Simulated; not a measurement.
# MnCo, PBE with spin-orbit coupling: a self-consistent calculation at fixed positions

Program: an electronic-structure code (development build), plane waves with its own PAW datasets. The cell is a known structure type with other elements put in, at an estimated volume. It was generated, and needn't be a real material.

## Input

Lengths are in Å, energies in eV and positions fractional. Keys for the starting density, mixing and convergence are left out.

```yaml
crystal:
  lattice:
    - [2.92475871, 0.0, 0.0]
    - [0.0, 2.92475871, 0.0]
    - [0.0, 0.0, 2.92475871]
  atoms:
    - { symbol: Mn, position: [0.0, 0.0, 0.0], spin: 3.95, spin_axis: [0.98412, -0.15093, -0.09347] }
    - { symbol: Co, position: [0.5, 0.5, 0.5], spin: 2.63, spin_axis: [-0.49464, -0.39264, 0.77535] }
kpoints:
  mp_grid: { grid: [6, 6, 6], shift: [0.5, 0.5, 0.5] }
magnetization:
  noncollinear: true
  spin_orbit: true
scf:
  occupations: { method: fermi_dirac }
hamiltonian:
  pseudopotentials: { kind: paw_fr }
  xc: pbe
basis:
  ecutwfc: 420
```

## Result

The moments were held by a constraint that the input above leaves out: spin_locking {"lock_directions": true}.

- Free energy: -9025.0644 eV per cell, -4512.5322 eV per atom (its zero depends on the PAW datasets)
- Energy extrapolated to zero smearing: -9025.0135 eV per cell
- Valence electrons: 32
- k-points at the start of the run: 108
- Spin: spinor wavefunctions
- Total spin moment of the cell: about (3.4, -0.5, -0.3) μB

Electrons near each atom are the smooth valence density's integral over a sphere (radii in Å: Mn 1.40, Co 1.39). The spheres may overlap, only waves up to 11 Å⁻¹ are summed, and the values aren't ionic charges. The spin moments are the program's own, under a smooth weight round each atom that overlaps its neighbours', so an atom can show some of a neighbour's spin and they needn't add up to the total.

| Atom | Electrons | Spin moment (x, y, z), μB |
|---|---|---|
| Mn 1 | 14.69 | 3.13, -0.48, -0.30 |
| Co 2 | 16.87 | 0.10, -0.01, -0.01 |

Long-wave Fourier components of the smooth valence density, as its integral over the cell times exp(-iG·r), in electrons:

| h k l | d, Å | Re | Im |
|---|---|---|---|
| 0 0 1 | 2.925 | -2.24 | 0.00 |
| 0 1 0 | 2.925 | -2.24 | 0.00 |
| 1 0 0 | 2.925 | -2.24 | 0.00 |
| 0 1 1 | 2.068 | 17.5 | 0.00 |
| 0 1 -1 | 2.068 | 17.5 | 0.00 |
| 1 0 1 | 2.068 | 17.5 | 0.00 |
| 1 0 -1 | 2.068 | 17.5 | 0.00 |
| 1 1 0 | 2.068 | 17.5 | 0.00 |
| 1 -1 0 | 2.068 | 17.5 | 0.00 |
| 1 1 1 | 1.689 | -1.92 | 0.00 |
| 1 1 -1 | 1.689 | -1.92 | 0.00 |
| 1 -1 1 | 1.689 | -1.92 | 0.00 |
| 1 -1 -1 | 1.689 | -1.92 | 0.00 |
| 0 0 2 | 1.462 | 11.9 | 0.00 |
